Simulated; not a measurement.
# GaAg, HSE06: a self-consistent calculation at fixed positions

Program: an electronic-structure code (development build), plane waves with its own PAW datasets. The cell is a known structure type with other elements put in, at an estimated volume. It was generated, and needn't be a real material.

## Input

Lengths are in Å, energies in eV and positions fractional. Keys for the starting density, mixing and convergence are left out.

```yaml
crystal:
  lattice:
    - [3.302472, 0.0, 0.0]
    - [0.0, 3.302472, 0.0]
    - [0.0, 0.0, 3.302472]
  atoms:
    - { symbol: Ga, position: [0.0, 0.0, 0.0] }
    - { symbol: Ag, position: [0.5, 0.5, 0.5] }
kpoints:
  mp_grid: { grid: [4, 4, 4], shift: [0, 0, 0] }
magnetization:
  spin_polarized: false
scf:
  occupations: { method: cold, width: 0.056 }
hamiltonian:
  pseudopotentials: { kind: paw }
  xc: hse06
basis:
  ecutwfc: 420
```

## Result

The hybrid ran on the mesh above. Its free energy and density were then corrected to a 5×5×5 mesh, by adding the change that a PBE run showed between the two meshes.

- Free energy: -11377.0599 eV per cell, -5688.5299 eV per atom (its zero depends on the PAW datasets)
- Valence electrons: 32
- k-points at the start of the run: 10
- Spin: not polarised

Electrons near each atom are the smooth valence density's integral over a sphere (radii in Å: Ga 1.40, Ag 1.40). The spheres may overlap, only waves up to 11 Å⁻¹ are summed, and the values aren't ionic charges.

| Atom | Electrons |
|---|---|
| Ga 1 | 11.80 |
| Ag 2 | 18.00 |

Long-wave Fourier components of the smooth valence density, as its integral over the cell times exp(-iG·r), in electrons:

| h k l | d, Å | Re | Im |
|---|---|---|---|
| 0 0 1 | 3.303 | -3.97 | 0.00 |
| 0 1 0 | 3.303 | -3.97 | 0.00 |
| 1 0 0 | 3.303 | -3.97 | 0.00 |
| 0 1 1 | 2.335 | 17.8 | 0.00 |
| 0 1 -1 | 2.335 | 17.8 | 0.00 |
| 1 0 1 | 2.335 | 17.8 | 0.00 |
| 1 0 -1 | 2.335 | 17.8 | 0.00 |
| 1 1 0 | 2.335 | 17.8 | 0.00 |
| 1 -1 0 | 2.335 | 17.8 | 0.00 |
| 1 1 1 | 1.907 | -1.14 | 0.00 |
| 1 1 -1 | 1.907 | -1.14 | 0.00 |
| 1 -1 1 | 1.907 | -1.14 | 0.00 |
| 1 -1 -1 | 1.907 | -1.14 | 0.00 |
| 0 0 2 | 1.651 | 12.1 | 0.00 |

This state isn't known to be the ground state.
